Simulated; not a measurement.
# CoMn, PBE: a self-consistent calculation at fixed positions

Program: an electronic-structure code (development build), plane waves with its own PAW datasets. The cell is a known structure type with other elements put in, at an estimated volume, with no exact symmetry. It was generated, and needn't be a real material.

## Input

Lengths are in Å, energies in eV and positions fractional. Keys for the starting density, mixing and convergence are left out.

```yaml
crystal:
  lattice:
    - [2.92831526, 0.02250627, 0.06408703]
    - [-0.0733608, 2.92264901, 0.10039651]
    - [-0.00715535, -0.0025967, 2.80894823]
  atoms:
    - { symbol: Co, position: [0.004684139, 0.018954926, 0.000200446], spin: 1.78, spin_axis: [0.0, 0.0, 1.0] }
    - { symbol: Mn, position: [0.529069878, 0.490873111, 0.499171463], spin: 2.67, spin_axis: [0.86603, 0.0, 0.5] }
kpoints:
  mp_grid: { grid: [6, 6, 6], shift: [0.5, 0.0, 0.0] }
magnetization:
  noncollinear: true
  spin_orbit: false
scf:
  occupations: { method: gaussian, width: 0.0737 }
hamiltonian:
  pseudopotentials: { kind: paw }
  xc: pbe
basis:
  ecutwfc: 420
```

## Result

The moments were held by a constraint that the input above leaves out: spin_locking {"lock_directions": true}.

- Free energy: -9024.8206 eV per cell, -4512.4103 eV per atom (its zero depends on the PAW datasets)
- Energy extrapolated to zero smearing: -9024.8178 eV per cell
- Valence electrons: 32
- k-points at the start of the run: 108
- Spin: spinor wavefunctions
- Total spin moment of the cell: about (2.6, 0.0, 2.7) μB

Electrons near each atom are the smooth valence density's integral over a sphere (radii in Å: Co 1.39, Mn 1.40). The spheres may overlap, only waves up to 11 Å⁻¹ are summed, and the values aren't ionic charges. The spin moments are the program's own, under a smooth weight round each atom that overlaps its neighbours', so an atom can show some of a neighbour's spin and they needn't add up to the total.

| Atom | Electrons | Spin moment (x, y, z), μB |
|---|---|---|
| Co 1 | 16.88 | 0.09, 0.00, 1.26 |
| Mn 2 | 14.72 | 2.45, 0.00, 1.42 |

Long-wave Fourier components of the smooth valence density, as its integral over the cell times exp(-iG·r), in electrons:

| h k l | d, Å | Re | Im |
|---|---|---|---|
| 1 0 0 | 2.928 | 2.37 | 1.50 |
| 0 1 0 | 2.923 | 2.13 | -2.08 |
| 0 0 1 | 2.807 | 2.20 | -0.07 |
| 1 -1 0 | 2.087 | 17.4 | -0.96 |
| 0 1 1 | 2.060 | 17.3 | -0.69 |
| 1 1 0 | 2.051 | 17.2 | -2.40 |
| 1 0 1 | 2.047 | 17.2 | -1.64 |
| 1 0 -1 | 2.006 | 16.9 | -1.66 |
| 0 1 -1 | 1.991 | 16.8 | -0.73 |
| 1 1 1 | 1.687 | 1.89 | -0.47 |
| 1 -1 -1 | 1.683 | 2.08 | 2.21 |
| 1 -1 1 | 1.667 | 2.06 | 2.11 |
| 1 1 -1 | 1.627 | 1.87 | -0.38 |
| 2 0 0 | 1.464 | 11.5 | -2.19 |
